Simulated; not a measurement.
# Se8Ga2Tb3Na, PBE: a self-consistent calculation at fixed positions

Program: an electronic-structure code (development build), plane waves with its own PAW datasets. The cell is a known structure type with other elements put in, then strained and with its atoms displaced. It was generated, and needn't be a real material.

## Input

Lengths are in Å, energies in eV and positions fractional. Keys for the starting density, mixing and convergence are left out.

```yaml
crystal:
  lattice:
    - [8.266005, 0.012886, 0.247697]
    - [-4.121843, 7.236181, -0.13077]
    - [0.199634, -0.006441, 6.729905]
  atoms:
    - { symbol: Se, position: [0.343087, 0.67934, 0.765865] }
    - { symbol: Se, position: [0.680234, 0.331186, 0.223405] }
    - { symbol: Se, position: [0.656931, 0.835754, 0.216828] }
    - { symbol: Se, position: [0.175587, 0.817316, 0.234303] }
    - { symbol: Se, position: [0.174835, 0.351196, 0.231525] }
    - { symbol: Se, position: [0.822346, 0.628776, 0.756585] }
    - { symbol: Se, position: [0.827233, 0.174073, 0.766594] }
    - { symbol: Se, position: [0.351381, 0.183298, 0.762739] }
    - { symbol: Ga, position: [0.336499, 0.669163, 0.389002] }
    - { symbol: Ga, position: [0.664219, 0.319752, 0.625255] }
    - { symbol: Tb, position: [0.506877, 0.013341, 0.013626] }
    - { symbol: Tb, position: [0.000513, 0.496474, 0.994718] }
    - { symbol: Tb, position: [0.518156, 0.507044, 0.007716] }
    - { symbol: Na, position: [0.005736, 0.99365, 0.493584] }
kpoints:
  mp_grid: { grid: [3, 3, 3], shift: [0.5, 0.5, 0.5] }
magnetization:
  spin_polarized: false
scf:
  occupations: { method: fermi_dirac }
  lower_state_search: "off"
hamiltonian:
  pseudopotentials: { kind: paw }
  xc: pbe
basis:
  ecutwfc: 420
```

## Result

- Free energy: -82638.3645 eV per cell, -5902.7403 eV per atom (its zero depends on the PAW datasets)
- Energy extrapolated to zero smearing: -82637.1458 eV per cell
- Valence electrons: 220
- k-points at the start of the run: 14
- Spin: not polarised

Electrons near each atom are the smooth valence density's integral over a sphere (radii in Å: Se 1.40, Ga 1.40, Tb 1.40, Na 1.40). The spheres may overlap, only waves up to 11 Å⁻¹ are summed, and the values aren't ionic charges.

| Atom | Electrons |
|---|---|
| Se 1 | 15.05 |
| Se 2 | 15.14 |
| Se 3 | 15.07 |
| Se 4 | 15.10 |
| Se 5 | 15.03 |
| Se 6 | 15.12 |
| Se 7 | 15.09 |
| Se 8 | 15.05 |
| Ga 9 | 11.95 |
| Ga 10 | 12.05 |
| Tb 11 | 16.92 |
| Tb 12 | 16.90 |
| Tb 13 | 16.88 |
| Na 14 | 8.19 |

Long-wave Fourier components of the smooth valence density, as its integral over the cell times exp(-iG·r), in electrons:

| h k l | d, Å | Re | Im |
|---|---|---|---|
| 0 1 0 | 7.243 | -25.8 | -2.33 |
| 1 0 0 | 7.182 | -25.5 | 3.84 |
| 1 -1 0 | 7.162 | -30.0 | -0.48 |
| 0 0 1 | 6.721 | 38.0 | -0.75 |
| 1 0 1 | 5.037 | -31.9 | 4.16 |
| 1 -1 1 | 5.035 | 1.51 | 0.47 |
| 0 1 -1 | 4.932 | -32.4 | 0.73 |
| 0 1 1 | 4.921 | 1.13 | -4.37 |
| 1 0 -1 | 4.787 | -0.68 | 5.36 |
| 1 -1 -1 | 4.777 | -32.2 | 0.20 |
| 1 1 0 | 4.174 | 14.7 | -1.88 |
| 1 -2 0 | 4.162 | 15.3 | 2.32 |
| 2 -1 0 | 4.128 | 14.3 | -1.84 |
| 0 2 0 | 3.621 | -12.4 | -1.69 |

This state isn't known to be the ground state.
